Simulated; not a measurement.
# La2Cd2Si2, r2SCAN: a self-consistent calculation at fixed positions

Program: an electronic-structure code (development build), plane waves with its own PAW datasets. The cell is a known structure type with other elements put in, then strained and with its atoms displaced. It was generated, and needn't be a real material.

## Input

Lengths are in Å, energies in eV and positions fractional. Keys for the starting density, mixing and convergence are left out.

```yaml
crystal:
  lattice:
    - [4.452308, -0.103792, -0.009873]
    - [-2.316041, 3.940865, -0.052176]
    - [-0.018875, -0.126081, 8.645827]
  atoms:
    - { symbol: La, position: [0.007867, 0.006585, 0.992478] }
    - { symbol: La, position: [0.012838, 0.994808, 0.516087] }
    - { symbol: Cd, position: [0.358749, 0.688787, 0.26935] }
    - { symbol: Cd, position: [0.663077, 0.342637, 0.735517] }
    - { symbol: Si, position: [0.309488, 0.666948, 0.740286] }
    - { symbol: Si, position: [0.682109, 0.337726, 0.252918] }
kpoints:
  mp_grid: { grid: [5, 5, 2], shift: [0.5, 0.0, 0.0] }
magnetization:
  spin_polarized: false
scf:
  occupations: { method: fermi_dirac }
  lower_state_search: "off"
hamiltonian:
  pseudopotentials: { kind: paw }
  xc: r2scan
basis:
  ecutwfc: 500
```

## Result

- Free energy: -30346.8849 eV per cell, -5057.8141 eV per atom (its zero depends on the PAW datasets)
- Energy extrapolated to zero smearing: -30346.8123 eV per cell
- Valence electrons: 70
- k-points at the start of the run: 26
- Spin: not polarised

Electrons near each atom are the smooth valence density's integral over a sphere (radii in Å: La 1.40, Cd 1.40, Si 1.40). The spheres may overlap, only waves up to 11 Å⁻¹ are summed, and the values aren't ionic charges.

| Atom | Electrons |
|---|---|
| La 1 | 8.11 |
| La 2 | 8.19 |
| Cd 3 | 18.97 |
| Cd 4 | 19.05 |
| Si 5 | 3.36 |
| Si 6 | 3.27 |

Long-wave Fourier components of the smooth valence density, as its integral over the cell times exp(-iG·r), in electrons:

| h k l | d, Å | Re | Im |
|---|---|---|---|
| 0 0 1 | 8.643 | -4.28 | 1.45 |
| 0 0 2 | 4.322 | -23.5 | 0.08 |
| 1 -1 0 | 3.940 | -5.14 | -1.24 |
| 0 1 0 | 3.885 | -5.06 | 1.42 |
| 1 0 0 | 3.785 | -8.17 | 0.44 |
| 1 -1 1 | 3.599 | 25.4 | 1.56 |
| 0 1 -1 | 3.583 | -21.8 | 0.81 |
| 1 -1 -1 | 3.572 | -22.3 | -1.30 |
| 0 1 1 | 3.505 | 24.6 | -2.78 |
| 1 0 -1 | 3.492 | 22.8 | -1.98 |
| 1 0 1 | 3.443 | -18.9 | 2.87 |
| 0 1 -2 | 2.932 | 25.2 | -0.85 |
| 1 -1 2 | 2.926 | 15.4 | -0.73 |
| 1 -1 -2 | 2.897 | 24.9 | 0.95 |

This state isn't known to be the ground state.
